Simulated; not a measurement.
# PbTiO3, a composed functional: a self-consistent calculation at fixed positions

Program: an electronic-structure code (development build), plane waves with its own PAW datasets. The cell is strained, with displaced atoms. It was generated, and needn't be a real material.

## Input

Lengths are in Å, energies in eV and positions fractional. Keys for the starting density, mixing and convergence are left out.

```yaml
crystal:
  lattice:
    - [3.906362, -0.041664, -0.013303]
    - [-0.043862, 4.199632, 0.013933]
    - [-0.012887, 0.012821, 3.779492]
  atoms:
    - { symbol: Pb, position: [0.988697, 0.955255, 0.98176] }
    - { symbol: Ti, position: [0.464655, 0.506599, 0.453023], spin: 1.0 }
    - { symbol: O, position: [0.519433, 0.505404, 0.977044] }
    - { symbol: O, position: [0.504036, 0.967954, 0.511494] }
    - { symbol: O, position: [0.961366, 0.469077, 0.5395] }
kpoints:
  mp_grid: { grid: [3, 3, 3], shift: [0, 0, 0] }
magnetization:
  spin_polarized: true
scf:
  occupations: { method: cold, width: 0.0229 }
hamiltonian:
  pseudopotentials: { kind: paw }
  xc:
    exchange: pbe
    correlation: pbe
    exx: { coeff: 0.474, omega: 0.222 }
basis:
  ecutwfc: 420
```

## Result

The hybrid ran on the mesh above. Its free energy and density were then corrected to a 5×4×5 mesh, by adding the change that a PBE run showed between the two meshes.

- Free energy: -16116.6445 eV per cell, -3223.3289 eV per atom (its zero depends on the PAW datasets)
- Valence electrons: 44
- k-points at the start of the run: 14
- Spin: collinear, with every site's spin moment under 0.01 μB

Electrons near each atom are the smooth valence density's integral over a sphere (radii in Å: Pb 1.40, Ti 1.40, O 0.95). The spheres may overlap, only waves up to 11 Å⁻¹ are summed, and the values aren't ionic charges.

| Atom | Electrons |
|---|---|
| Pb 1 | 11.75 |
| Ti 2 | 11.78 |
| O 3 | 5.83 |
| O 4 | 5.72 |
| O 5 | 5.77 |

Long-wave Fourier components of the smooth valence density, as the integral over the cell of the density times exp(-iG·r), in electrons:

| h k l | d, Å | Re | Im |
|---|---|---|---|
| 0 1 0 | 4.199 | -4.67 | 3.29 |
| 1 0 0 | 3.906 | -4.20 | 0.81 |
| 0 0 1 | 3.779 | -3.86 | 0.96 |
| 1 -1 0 | 2.890 | 9.23 | 0.71 |
| 1 1 0 | 2.830 | 9.24 | 0.25 |
| 0 1 1 | 2.818 | 8.60 | 3.05 |
| 0 1 -1 | 2.800 | 8.56 | 0.38 |
| 1 0 -1 | 2.725 | 9.54 | -1.48 |
| 1 0 1 | 2.707 | 7.91 | 3.91 |
| 1 -1 -1 | 2.307 | 10.3 | -1.89 |
| 1 -1 1 | 2.285 | 11.3 | -5.06 |
| 1 1 -1 | 2.266 | 9.44 | 4.00 |
| 1 1 1 | 2.265 | 10.6 | 0.87 |
| 0 2 0 | 2.099 | 18.3 | 4.40 |

This state isn't known to be the ground state. A hybrid can settle in a wrong state on a partly filled d or f shell, so these values are doubtful.
